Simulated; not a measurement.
# PdCl4K2, r2SCAN with spin-orbit coupling: a self-consistent calculation at fixed positions

Program: an electronic-structure code (development build), plane waves with its own PAW datasets. The cell is strained, with displaced atoms. It was generated, and needn't be a real material.

## Input

Lengths are in Å, energies in eV and positions fractional. Keys for the starting density, mixing and convergence are left out.

```yaml
crystal:
  lattice:
    - [6.798704, -0.134678, -0.039556]
    - [-0.134678, 6.910587, 0.015866]
    - [-0.023004, 0.009227, 4.016867]
  atoms:
    - { symbol: Pd, position: [0.004014, 0.998396, 0.009699], spin: 1, spin_axis: [-0.00573, 0.0023, 0.99998] }
    - { symbol: Cl, position: [0.226017, 0.225323, 0.989047] }
    - { symbol: Cl, position: [0.771415, 0.226523, 0.996802] }
    - { symbol: Cl, position: [0.766476, 0.767015, 0.998623] }
    - { symbol: Cl, position: [0.233454, 0.769806, 0.022901] }
    - { symbol: K, position: [0.504837, 0.008959, 0.485397] }
    - { symbol: K, position: [0.004135, 0.508952, 0.495713] }
kpoints:
  mp_grid: { grid: [3, 3, 5], shift: [0.0, 0.0, 0.0] }
magnetization:
  noncollinear: true
  spin_orbit: true
scf:
  occupations: { method: cold, width: 0.1999 }
hamiltonian:
  pseudopotentials: { kind: paw_fr }
  xc: r2scan
basis:
  ecutwfc: 500
```

## Result

- Free energy: -14406.0242 eV per cell, -2058.0035 eV per atom (its zero depends on the PAW datasets)
- Energy extrapolated to zero smearing: -14406.0242 eV per cell
- Valence electrons: 64
- k-points at the start of the run: 45
- Spin: spinor wavefunctions, with every site's spin moment under 0.01 μB

Electrons near each atom are the smooth valence density's integral over a sphere (radii in Å: Pd 1.40, Cl 1.28, K 1.40). The spheres may overlap, only waves up to 11 Å⁻¹ are summed, and the values aren't ionic charges.

| Atom | Electrons |
|---|---|
| Pd 1 | 17.72 |
| Cl 2 | 6.40 |
| Cl 3 | 6.31 |
| Cl 4 | 6.33 |
| Cl 5 | 6.32 |
| K 6 | 7.85 |
| K 7 | 7.84 |

Long-wave Fourier components of the smooth valence density, as the integral over the cell of the density times exp(-iG·r), in electrons:

| h k l | d, Å | Re | Im |
|---|---|---|---|
| 0 1 0 | 6.907 | 19.7 | 0.24 |
| 1 0 0 | 6.795 | 19.4 | -0.35 |
| 1 -1 0 | 4.941 | 1.52 | -0.64 |
| 1 1 0 | 4.751 | 1.58 | 0.38 |
| 0 0 1 | 4.017 | 20.5 | -1.81 |
| 0 1 1 | 3.479 | 15.9 | -1.02 |
| 1 0 -1 | 3.475 | 15.2 | 0.13 |
| 0 1 -1 | 3.466 | 14.0 | 1.29 |
| 0 2 0 | 3.453 | 7.80 | -1.61 |
| 1 0 1 | 3.441 | 14.2 | -0.68 |
| 2 0 0 | 3.397 | 7.79 | -1.41 |
| 1 -1 -1 | 3.134 | 22.8 | -0.57 |
| 1 -2 0 | 3.128 | 10.1 | -0.44 |
| 1 -1 1 | 3.100 | 22.2 | 0.68 |

This state isn't known to be the ground state.
